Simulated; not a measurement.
# Pr2Rh4Si4, PBE: a self-consistent calculation at fixed positions

Program: an electronic-structure code (development build), plane waves with its own PAW datasets. The cell is a slab in vacuum. It was generated, and needn't be a real material.

## Input

Lengths are in Å, energies in eV and positions fractional. Keys for the starting density, mixing and convergence are left out.

```yaml
crystal:
  lattice:
    - [3.851692, 0.0, 0.0]
    - [-0.054505, -3.850524, 0.0]
    - [0.0, 0.0, 20.778936]
  atoms:
    - { symbol: Pr, position: [0.172639, 0.20574, 0.093714] }
    - { symbol: Pr, position: [0.705894, 0.684196, 0.352893] }
    - { symbol: Rh, position: [0.670877, 0.181602, 0.221154] }
    - { symbol: Rh, position: [0.180241, 0.731658, 0.478603] }
    - { symbol: Rh, position: [0.2163, 0.666828, 0.221957] }
    - { symbol: Rh, position: [0.757253, 0.189043, 0.48584] }
    - { symbol: Si, position: [0.700576, 0.669755, 0.156863] }
    - { symbol: Si, position: [0.212385, 0.170424, 0.429758] }
    - { symbol: Si, position: [0.665888, 0.717128, 0.039726] }
    - { symbol: Si, position: [0.182093, 0.17229, 0.291289] }
kpoints:
  mp_grid: { grid: [5, 5, 1], shift: [0.5, 0.5, 0.0] }
magnetization:
  spin_polarized: false
scf:
  occupations: { method: fermi_dirac }
  lower_state_search: "off"
hamiltonian:
  pseudopotentials: { kind: paw }
  xc: pbe
basis:
  ecutwfc: 420
```

## Result

- Free energy: -42026.4479 eV per cell, -4202.6448 eV per atom (its zero depends on the PAW datasets)
- Energy extrapolated to zero smearing: -42026.0609 eV per cell
- Valence electrons: 110
- k-points at the start of the run: 13
- Spin: not polarised

Electrons near each atom are the smooth valence density's integral over a sphere (radii in Å: Pr 1.40, Rh 1.40, Si 1.40). The spheres may overlap, only waves up to 11 Å⁻¹ are summed, and the values aren't ionic charges.

| Atom | Electrons |
|---|---|
| Pr 1 | 10.52 |
| Pr 2 | 10.47 |
| Rh 3 | 16.71 |
| Rh 4 | 16.71 |
| Rh 5 | 16.71 |
| Rh 6 | 16.54 |
| Si 7 | 4.12 |
| Si 8 | 4.92 |
| Si 9 | 3.22 |
| Si 10 | 3.83 |

Long-wave Fourier components of the smooth valence density, as its integral over the cell times exp(-iG·r), in electrons:

| h k l | d, Å | Re | Im |
|---|---|---|---|
| 0 0 1 | 20.779 | -23.1 | -63.7 |
| 0 0 2 | 10.389 | 3.42 | -4.23 |
| 0 0 3 | 6.926 | -36.4 | -1.68 |
| 0 0 4 | 5.195 | 33.3 | 19.7 |
| 0 0 5 | 4.156 | -8.64 | -26.5 |
| 1 0 0 | 3.851 | 3.72 | 0.48 |
| 0 1 0 | 3.850 | 1.77 | 0.25 |
| 1 0 1 | 3.787 | -4.26 | -4.60 |
| 1 0 -1 | 3.787 | -4.11 | -8.62 |
| 0 1 1 | 3.786 | -0.69 | -4.81 |
| 0 1 -1 | 3.786 | -2.98 | -8.17 |
| 1 0 2 | 3.611 | 1.87 | -1.39 |
| 1 0 -2 | 3.611 | 17.1 | -0.10 |
| 0 1 2 | 3.611 | -4.45 | -3.89 |

This state isn't known to be the ground state.
